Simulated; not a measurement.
# Ga8Ni2BaP2, r2SCAN: a self-consistent calculation at fixed positions

Program: an electronic-structure code (development build), plane waves with its own PAW datasets. The cell is a known structure type with other elements put in, at an estimated volume. It was generated, and needn't be a real material.

## Input

Lengths are in Å, energies in eV and positions fractional. Keys for the starting density, mixing and convergence are left out.

```yaml
crystal:
  lattice:
    - [2.766456, 4.791639, 0.0]
    - [-2.766456, 4.791639, 0.0]
    - [0.0, -3.194426, 8.942187]
  atoms:
    - { symbol: Ga, position: [0.56087, 0.24037, 0.65541] }
    - { symbol: Ga, position: [0.85417, 0.56087, 0.65541] }
    - { symbol: Ga, position: [0.24037, 0.85417, 0.65541] }
    - { symbol: Ga, position: [0.43913, 0.75963, 0.34459] }
    - { symbol: Ga, position: [0.14583, 0.43913, 0.34459] }
    - { symbol: Ga, position: [0.75963, 0.14583, 0.34459] }
    - { symbol: Ni, position: [0.16894, 0.16894, 0.50682] }
    - { symbol: Ni, position: [0.83106, 0.83106, 0.49318] }
    - { symbol: Ba, position: [0.0, 0.0, 0.0] }
    - { symbol: P, position: [0.57333, 0.57343, 0.72009] }
    - { symbol: P, position: [0.42667, 0.42657, 0.27991] }
    - { symbol: Ga, position: [0.63793, 0.63803, 0.91389] }
    - { symbol: Ga, position: [0.36207, 0.36197, 0.08611] }
kpoints:
  mp_grid: { grid: [4, 4, 2], shift: [0.5, 0.5, 0.0] }
magnetization:
  spin_polarized: false
scf:
  occupations: { method: gaussian, width: 0.0161 }
  lower_state_search: "off"
hamiltonian:
  pseudopotentials: { kind: paw }
  xc: r2scan
basis:
  ecutwfc: 500
```

## Result

- Free energy: -49469.7913 eV per cell, -3805.3686 eV per atom (its zero depends on the PAW datasets)
- Energy extrapolated to zero smearing: -49469.7907 eV per cell
- Valence electrons: 160
- k-points at the start of the run: 16
- Spin: not polarised

Electrons near each atom are the smooth valence density's integral over a sphere (radii in Å: Ga 1.40, Ni 1.38, Ba 1.40, P 1.39). The spheres may overlap, only waves up to 11 Å⁻¹ are summed, and the values aren't ionic charges.

| Atom | Electrons |
|---|---|
| Ga 1 | 12.83 |
| Ga 2 | 12.83 |
| Ga 3 | 12.82 |
| Ga 4 | 12.83 |
| Ga 5 | 12.83 |
| Ga 6 | 12.82 |
| Ni 7 | 17.94 |
| Ni 8 | 17.94 |
| Ba 9 | 7.43 |
| P 10 | 8.18 |
| P 11 | 8.18 |
| Ga 12 | 12.80 |
| Ga 13 | 12.80 |

Long-wave Fourier components of the smooth valence density, as its integral over the cell times exp(-iG·r), in electrons:

| h k l | d, Å | Re | Im |
|---|---|---|---|
| 0 0 1 | 8.942 | -48.1 | 0.00 |
| 0 1 0 | 4.717 | -4.32 | 0.00 |
| 1 0 0 | 4.717 | -4.35 | 0.00 |
| 1 1 -1 | 4.717 | -4.30 | 0.00 |
| 0 1 -1 | 4.512 | -4.33 | 0.00 |
| 1 0 -1 | 4.512 | -4.34 | 0.00 |
| 1 1 0 | 4.512 | -4.36 | 0.00 |
| 0 0 2 | 4.471 | 17.5 | 0.00 |
| 0 1 1 | 3.899 | -29.6 | 0.00 |
| 1 0 1 | 3.899 | -29.6 | 0.00 |
| 1 1 -2 | 3.899 | -29.5 | 0.00 |
| 0 1 -2 | 3.574 | 30.4 | 0.00 |
| 1 0 -2 | 3.574 | 30.4 | 0.00 |
| 1 1 1 | 3.574 | 30.4 | 0.00 |

This state isn't known to be the ground state.
